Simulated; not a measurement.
# Tl5Al5, a composed functional: a self-consistent calculation at fixed positions

Program: an electronic-structure code (development build), plane waves with its own PAW datasets. The cell is a known structure type with other elements put in, then strained and with its atoms displaced. It was generated, and needn't be a real material.

## Input

Lengths are in Å, energies in eV and positions fractional. Keys for the starting density, mixing and convergence are left out.

```yaml
crystal:
  lattice:
    - [0.015717, 4.823106, -0.005546]
    - [2.26312, -2.395966, -6.598279]
    - [-6.554493, 2.388455, 0.015724]
  atoms:
    - { symbol: Tl, position: [0.983099, 0.010946, 0.985718] }
    - { symbol: Tl, position: [0.198594, 0.228885, 0.742298] }
    - { symbol: Tl, position: [0.757981, 0.7756, 0.297214] }
    - { symbol: Tl, position: [0.148494, 0.777293, 0.509461] }
    - { symbol: Tl, position: [0.889713, 0.239619, 0.451544] }
    - { symbol: Al, position: [0.515682, 0.484688, 0.523057] }
    - { symbol: Al, position: [0.123448, 0.458919, 0.144129] }
    - { symbol: Al, position: [0.863308, 0.574134, 0.833046] }
    - { symbol: Al, position: [0.362184, 0.971489, 0.230717] }
    - { symbol: Al, position: [0.582761, 0.017557, 0.784212] }
kpoints:
  mp_grid: { grid: [4, 3, 3], shift: [0.0, 0.5, 0.0] }
magnetization:
  spin_polarized: false
scf:
  occupations: { method: fermi_dirac, width: 0.1257 }
  lower_state_search: "off"
hamiltonian:
  pseudopotentials: { kind: paw }
  xc: { exchange: slater, correlation: pbe }
basis:
  ecutwfc: 420
```

## Result

- Free energy: -57748.5698 eV per cell, -5774.8570 eV per atom (its zero depends on the PAW datasets)
- Energy extrapolated to zero smearing: -57748.4632 eV per cell
- Valence electrons: 80
- k-points at the start of the run: 19
- Spin: not polarised

Electrons near each atom are the smooth valence density's integral over a sphere (radii in Å: Tl 1.40, Al 1.40). The spheres may overlap, only waves up to 11 Å⁻¹ are summed, and the values aren't ionic charges.

| Atom | Electrons |
|---|---|
| Tl 1 | 11.65 |
| Tl 2 | 11.66 |
| Tl 3 | 11.55 |
| Tl 4 | 11.61 |
| Tl 5 | 11.50 |
| Al 6 | 1.94 |
| Al 7 | 1.95 |
| Al 8 | 1.85 |
| Al 9 | 1.99 |
| Al 10 | 1.97 |

Long-wave Fourier components of the smooth valence density, as its integral over the cell times exp(-iG·r), in electrons:

| h k l | d, Å | Re | Im |
|---|---|---|---|
| 0 1 0 | 6.595 | 15.2 | -0.61 |
| 0 0 1 | 6.199 | -13.3 | -0.76 |
| 0 1 -1 | 5.507 | -8.13 | -3.59 |
| 1 0 0 | 4.429 | 24.2 | -0.22 |
| 1 -1 1 | 4.407 | 18.0 | 3.79 |
| 1 -1 0 | 4.112 | 13.4 | 4.38 |
| 1 0 1 | 4.104 | 14.7 | 1.34 |
| 0 1 1 | 3.921 | 20.0 | -2.45 |
| 0 2 -1 | 3.412 | 19.8 | -5.70 |
| 1 1 0 | 3.356 | 3.98 | -3.74 |
| 1 -2 1 | 3.341 | 1.86 | 2.37 |
| 0 2 0 | 3.297 | -18.7 | 0.97 |
| 1 0 -1 | 3.251 | -16.2 | -0.70 |
| 0 1 -2 | 3.245 | 5.72 | -0.73 |

This state isn't known to be the ground state.
